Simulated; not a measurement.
# AlH2, PBE: a self-consistent calculation at fixed positions

Program: an electronic-structure code (development build), plane waves with its own PAW datasets. The system is an isolated atom, molecule or cluster in a periodic box.

## Input

Lengths are in Å, energies in eV and positions fractional. Keys for the starting density, mixing and convergence are left out.

```yaml
crystal:
  lattice:
    - [9.361075, 0.0, 0.0]
    - [0.0, 9.817815, 0.0]
    - [0.0, 0.0, 9.976785]
  atoms:
    - { symbol: Al, position: [0.453604789, 0.518039106, 0.544161581], spin: 1.0 }
    - { symbol: H, position: [0.553961551, 0.408774512, 0.579501858] }
    - { symbol: H, position: [0.446038449, 0.591225488, 0.420498142] }
kpoints:
  mp_grid: { grid: [1, 1, 1], shift: [0.0, 0.0, 0.0] }
magnetization:
  spin_polarized: true
scf:
  occupations: { method: fermi_dirac }
hamiltonian:
  pseudopotentials: { kind: paw }
  xc: pbe
basis:
  ecutwfc: 420
```

## Result

- Free energy: -566.1021 eV per cell, -188.7007 eV per atom (its zero depends on the PAW datasets)
- Energy extrapolated to zero smearing: -566.1015 eV per cell
- Valence electrons: 5
- k-points at the start of the run: 1
- Spin: collinear
- Total spin moment of the cell: about 1.0 μB

Electrons near each atom are the smooth valence density's integral over a sphere (radii in Å: Al 1.40, H 0.66). The spheres may overlap, only waves up to 11 Å⁻¹ are summed, and the values aren't ionic charges. The spin moments are the program's own, from other spheres that don't overlap.

| Atom | Electrons | Spin moment, μB |
|---|---|---|
| Al 1 | 2.31 | 0.02 |
| H 2 | 0.73 | 0.03 |
| H 3 | 0.75 | 0.03 |

Long-wave Fourier components of the smooth valence density, as its integral over the cell times exp(-iG·r), in electrons:

| h k l | d, Å | Re | Im |
|---|---|---|---|
| 0 0 1 | 9.977 | -4.10 | 0.71 |
| 0 1 0 | 9.818 | -4.16 | 0.29 |
| 1 0 0 | 9.361 | -4.22 | -0.73 |
| 0 1 1 | 6.998 | 3.93 | -0.83 |
| 0 1 -1 | 6.998 | 2.91 | 0.37 |
| 1 0 1 | 6.827 | 3.41 | 0.03 |
| 1 0 -1 | 6.827 | 3.56 | 1.09 |
| 1 1 0 | 6.775 | 4.07 | 0.40 |
| 1 -1 0 | 6.775 | 2.95 | 0.82 |
| 1 1 1 | 5.605 | -3.79 | 0.20 |
| 1 1 -1 | 5.605 | -2.95 | -0.80 |
| 1 -1 1 | 5.605 | -1.91 | -0.23 |
| 1 -1 -1 | 5.605 | -2.98 | -1.04 |
| 0 0 2 | 4.988 | 2.19 | -0.81 |

This state isn't known to be the ground state.
